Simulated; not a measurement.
# SbNaF6, PBE: a self-consistent calculation at fixed positions

Program: an electronic-structure code (development build), plane waves with its own PAW datasets. The cell matches entry 2101697 of the Crystallography Open Database, at 1.039 times its volume per atom.

## Input

Lengths are in Å, energies in eV and positions fractional. Keys for the starting density, mixing and convergence are left out.

```yaml
crystal:
  lattice:
    - [0.0, 4.151614, 4.151614]
    - [4.151614, 0.0, 4.151614]
    - [4.151614, 4.151614, 0.0]
  atoms:
    - { symbol: Sb, position: [0.0, 0.0, 0.0] }
    - { symbol: Na, position: [0.5, 0.5, 0.5] }
    - { symbol: F, position: [0.774, 0.226, 0.226] }
    - { symbol: F, position: [0.226, 0.774, 0.226] }
    - { symbol: F, position: [0.226, 0.774, 0.774] }
    - { symbol: F, position: [0.774, 0.226, 0.774] }
    - { symbol: F, position: [0.226, 0.226, 0.774] }
    - { symbol: F, position: [0.774, 0.774, 0.226] }
kpoints:
  mp_grid: { grid: [4, 4, 4], shift: [0.0, 0.0, 0.0] }
magnetization:
  spin_polarized: false
scf:
  occupations: { method: fermi_dirac }
  lower_state_search: "off"
hamiltonian:
  pseudopotentials: { kind: paw }
  xc: pbe
basis:
  ecutwfc: 420
```

## Result

- Free energy: -12824.3258 eV per cell, -1603.0407 eV per atom (its zero depends on the PAW datasets)
- Energy extrapolated to zero smearing: -12824.3258 eV per cell
- Valence electrons: 66
- k-points at the start of the run: 8
- Spin: not polarised

Electrons near each atom are the smooth valence density's integral over a sphere (radii in Å: Sb 1.40, Na 1.40, F 0.96). The spheres may overlap, only waves up to 11 Å⁻¹ are summed, and the values aren't ionic charges.

| Atom | Electrons |
|---|---|
| Sb 1 | 14.54 |
| Na 2 | 8.36 |
| F 3 | 6.76 |
| F 4 | 6.76 |
| F 5 | 6.76 |
| F 6 | 6.76 |
| F 7 | 6.76 |
| F 8 | 6.76 |

Long-wave Fourier components of the smooth valence density, as its integral over the cell times exp(-iG·r), in electrons:

| h k l | d, Å | Re | Im |
|---|---|---|---|
| 0 0 1 | 4.794 | 9.46 | 0.00 |
| 0 1 0 | 4.794 | 9.46 | 0.00 |
| 1 0 0 | 4.794 | 9.46 | 0.00 |
| 1 1 1 | 4.794 | 9.46 | 0.00 |
| 0 1 1 | 4.152 | 30.9 | 0.00 |
| 1 0 1 | 4.152 | 30.9 | 0.00 |
| 1 1 0 | 4.152 | 30.9 | 0.00 |
| 1 -1 0 | 2.936 | 5.23 | 0.00 |
| 0 1 -1 | 2.936 | 5.23 | 0.00 |
| 1 0 -1 | 2.936 | 5.23 | 0.00 |
| 1 1 2 | 2.936 | 5.23 | 0.00 |
| 1 2 1 | 2.936 | 5.23 | 0.00 |
| 2 1 1 | 2.936 | 5.23 | 0.00 |
| 0 0 2 | 2.397 | -13.8 | 0.00 |

This state isn't known to be the ground state.
